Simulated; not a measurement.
# Cs4F8O2Sb2, PBEsol: a self-consistent calculation at fixed positions

Program: an electronic-structure code (development build), plane waves with its own PAW datasets. The cell is a known structure type with other elements put in, at an estimated volume, with no exact symmetry. It was generated, and needn't be a real material.

## Input

Lengths are in Å, energies in eV and positions fractional. Keys for the starting density, mixing and convergence are left out.

```yaml
crystal:
  lattice:
    - [6.49580937, -0.06473202, -0.04416159]
    - [3.31868114, -7.61669432, -0.02953366]
    - [0.04730121, -0.00730048, -7.06052911]
  atoms:
    - { symbol: Cs, position: [0.557285, 0.879374, 0.786593] }
    - { symbol: Cs, position: [0.419713, 0.141436, 0.241739] }
    - { symbol: F, position: [0.109402, 0.210802, 0.981016] }
    - { symbol: F, position: [0.901814, 0.789045, 0.457658] }
    - { symbol: F, position: [0.31052, 0.799315, 0.061271] }
    - { symbol: F, position: [0.662794, 0.232609, 0.556301] }
    - { symbol: F, position: [0.882596, 0.791394, 0.072822] }
    - { symbol: F, position: [0.142147, 0.252404, 0.586097] }
    - { symbol: F, position: [0.695413, 0.190697, 0.971221] }
    - { symbol: F, position: [0.329676, 0.76052, 0.416557] }
    - { symbol: Cs, position: [0.22817, 0.508805, 0.733949] }
    - { symbol: Cs, position: [0.775853, 0.479502, 0.302153] }
    - { symbol: O, position: [0.756688, 0.44673, 0.757989] }
    - { symbol: O, position: [0.222846, 0.561236, 0.259501] }
    - { symbol: Sb, position: [0.892679, 0.19495, 0.750235] }
    - { symbol: Sb, position: [0.080954, 0.78146, 0.235767] }
kpoints:
  mp_grid: { grid: [3, 3, 3], shift: [0.5, 0.0, 0.0] }
magnetization:
  spin_polarized: false
scf:
  occupations: { method: fermi_dirac }
  lower_state_search: "off"
hamiltonian:
  pseudopotentials: { kind: paw }
  xc: pbesol
basis:
  ecutwfc: 420
```

## Result

- Free energy: -42689.7307 eV per cell, -2668.1082 eV per atom (its zero depends on the PAW datasets)
- Energy extrapolated to zero smearing: -42689.6042 eV per cell
- Valence electrons: 134
- k-points at the start of the run: 14
- Spin: not polarised

Electrons near each atom are the smooth valence density's integral over a sphere (radii in Å: Cs 1.40, F 0.96, O 0.95, Sb 1.40). The spheres may overlap, only waves up to 11 Å⁻¹ are summed, and the values aren't ionic charges.

| Atom | Electrons |
|---|---|
| Cs 1 | 6.69 |
| Cs 2 | 6.71 |
| F 3 | 6.67 |
| F 4 | 6.72 |
| F 5 | 6.70 |
| F 6 | 6.72 |
| F 7 | 6.86 |
| F 8 | 6.68 |
| F 9 | 6.71 |
| F 10 | 6.69 |
| Cs 11 | 6.70 |
| Cs 12 | 6.69 |
| O 13 | 5.59 |
| O 14 | 5.85 |
| Sb 15 | 13.51 |
| Sb 16 | 14.95 |

Long-wave Fourier components of the smooth valence density, as its integral over the cell times exp(-iG·r), in electrons:

| h k l | d, Å | Re | Im |
|---|---|---|---|
| 0 1 0 | 7.583 | 2.02 | -0.74 |
| 0 0 1 | 7.060 | 1.24 | -2.46 |
| 1 1 0 | 6.012 | 16.3 | 5.43 |
| 1 0 0 | 5.929 | 20.3 | -0.45 |
| 0 1 1 | 5.172 | 43.3 | 1.26 |
| 0 1 -1 | 5.163 | -25.9 | 0.07 |
| 1 1 1 | 4.607 | 20.6 | -2.60 |
| 1 0 1 | 4.566 | -18.4 | -1.74 |
| 1 1 -1 | 4.548 | -19.5 | -2.26 |
| 1 0 -1 | 4.515 | 20.8 | 1.59 |
| 1 2 0 | 4.027 | -21.6 | 3.04 |
| 1 -1 0 | 3.953 | -20.2 | 0.30 |
| 0 2 0 | 3.792 | -44.5 | -0.47 |
| 0 0 2 | 3.530 | -9.45 | -3.90 |

This state isn't known to be the ground state.
